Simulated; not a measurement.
# Rb2Au2Se2, a composed functional: a self-consistent calculation at fixed positions

Program: an electronic-structure code (development build), plane waves with its own PAW datasets. The cell is a known structure type with other elements put in, at an estimated volume. It was generated, and needn't be a real material.

## Input

Lengths are in Å, energies in eV and positions fractional. Keys for the starting density, mixing and convergence are left out.

```yaml
crystal:
  lattice:
    - [3.324821, 4.140203, 0.0]
    - [3.324821, -4.140203, 0.0]
    - [0.0, 0.0, -6.877484]
  atoms:
    - { symbol: Rb, position: [0.373, 0.627, 0.75] }
    - { symbol: Rb, position: [0.627, 0.373, 0.25] }
    - { symbol: Au, position: [0.0, 0.0, 0.0] }
    - { symbol: Au, position: [0.0, 0.0, 0.5] }
    - { symbol: Se, position: [0.792, 0.208, 0.75] }
    - { symbol: Se, position: [0.208, 0.792, 0.25] }
kpoints:
  mp_grid: { grid: [2, 2, 2], shift: [0, 0, 0] }
magnetization:
  spin_polarized: false
scf:
  occupations: { method: fermi_dirac, width: 0.0149 }
hamiltonian:
  pseudopotentials: { kind: paw }
  xc: { preset: r2scan0, exx: 0.365 }
basis:
  ecutwfc: 500
```

## Result

The hybrid ran on the mesh above. Its free energy and density were then corrected to a 4×4×3 mesh, by adding the change that an r2SCAN run showed between the two meshes.

- Free energy: -43833.2978 eV per cell, -7305.5496 eV per atom (its zero depends on the PAW datasets)
- Valence electrons: 88
- k-points at the start of the run: 6
- Spin: not polarised

Electrons near each atom are the smooth valence density's integral over a sphere (radii in Å: Rb 1.40, Au 1.40, Se 1.40). The spheres may overlap, only waves up to 11 Å⁻¹ are summed, and the values aren't ionic charges.

| Atom | Electrons |
|---|---|
| Rb 1 | 7.46 |
| Rb 2 | 7.46 |
| Au 3 | 17.93 |
| Au 4 | 17.93 |
| Se 5 | 15.22 |
| Se 6 | 15.22 |

Long-wave Fourier components of the smooth valence density, as its integral over the cell times exp(-iG·r), in electrons:

| h k l | d, Å | Re | Im |
|---|---|---|---|
| 0 1 0 | 5.185 | 30.2 | 0.00 |
| 1 0 0 | 5.185 | 30.2 | 0.00 |
| 1 -1 0 | 4.140 | 6.39 | 0.00 |
| 0 1 1 | 4.140 | 16.8 | 0.00 |
| 0 1 -1 | 4.140 | -16.8 | 0.00 |
| 1 0 1 | 4.140 | -16.8 | 0.00 |
| 1 0 -1 | 4.140 | 16.8 | 0.00 |
| 1 -1 1 | 3.547 | -22.1 | 0.00 |
| 1 -1 -1 | 3.547 | 22.1 | 0.00 |
| 0 0 2 | 3.439 | -7.43 | 0.00 |
| 1 1 0 | 3.325 | 57.7 | 0.00 |
| 0 1 2 | 2.866 | 22.7 | 0.00 |
| 0 1 -2 | 2.866 | 22.7 | 0.00 |
| 1 0 2 | 2.866 | 22.7 | 0.00 |

This state isn't known to be the ground state.
